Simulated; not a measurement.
# AgNMn3, a composed functional: a self-consistent calculation at fixed positions

Program: an electronic-structure code (development build), plane waves with its own PAW datasets. The cell is a known structure type with other elements put in, then strained and with its atoms displaced. It was generated, and needn't be a real material.

## Input

Lengths are in Å, energies in eV and positions fractional. Keys for the starting density, mixing and convergence are left out.

```yaml
crystal:
  lattice:
    - [3.966086, -0.009811, 0.008822]
    - [-0.009811, 3.975205, -0.002873]
    - [0.008822, -0.002873, 3.971611]
  atoms:
    - { symbol: Ag, position: [0.036073, 0.99612, 0.996662] }
    - { symbol: "N", position: [0.497637, 0.5135, 0.49266] }
    - { symbol: Mn, position: [0.012649, 0.512975, 0.479157] }
    - { symbol: Mn, position: [0.509619, 0.011194, 0.519475] }
    - { symbol: Mn, position: [0.522512, 0.516075, 0.997416] }
kpoints:
  mp_grid: { grid: [5, 5, 5], shift: [0.0, 0.0, 0.0] }
magnetization:
  spin_polarized: false
scf:
  occupations: { method: fermi_dirac }
  lower_state_search: "off"
hamiltonian:
  pseudopotentials: { kind: paw }
  xc:
    exchange: { pbe: { weight: 1.0, kappa: 1.033, mu: 0.1021 } }
    correlation: { pbe: { weight: 1.0, beta: 0.0417 } }
basis:
  ecutwfc: 420
```

## Result

- Free energy: -19470.3948 eV per cell, -3894.0790 eV per atom (its zero depends on the PAW datasets)
- Energy extrapolated to zero smearing: -19470.2414 eV per cell
- Valence electrons: 69
- k-points at the start of the run: 63
- Spin: not polarised

Electrons near each atom are the smooth valence density's integral over a sphere (radii in Å: Ag 1.40, N 1.02, Mn 1.40). The spheres may overlap, only waves up to 11 Å⁻¹ are summed, and the values aren't ionic charges.

| Atom | Electrons |
|---|---|
| Ag 1 | 18.23 |
| N 2 | 5.04 |
| Mn 3 | 14.79 |
| Mn 4 | 14.76 |
| Mn 5 | 14.77 |

Long-wave Fourier components of the smooth valence density, as its integral over the cell times exp(-iG·r), in electrons:

| h k l | d, Å | Re | Im |
|---|---|---|---|
| 0 1 0 | 3.975 | -0.91 | 2.04 |
| 0 0 1 | 3.972 | -0.80 | 0.23 |
| 1 0 0 | 3.966 | -1.27 | -1.94 |
| 1 -1 0 | 2.815 | 4.73 | -3.18 |
| 1 0 1 | 2.813 | 4.79 | -3.33 |
| 0 1 -1 | 2.812 | 4.95 | -1.83 |
| 0 1 1 | 2.808 | 5.31 | 3.68 |
| 1 1 0 | 2.801 | 4.77 | -2.11 |
| 1 0 -1 | 2.800 | 5.05 | 1.25 |
| 1 -1 1 | 2.301 | 32.5 | -2.66 |
| 1 -1 -1 | 2.292 | 32.2 | -3.23 |
| 1 1 1 | 2.291 | 32.1 | -6.00 |
| 1 1 -1 | 2.287 | 31.8 | -6.55 |
| 0 2 0 | 1.988 | 32.1 | -3.66 |

This state isn't known to be the ground state.
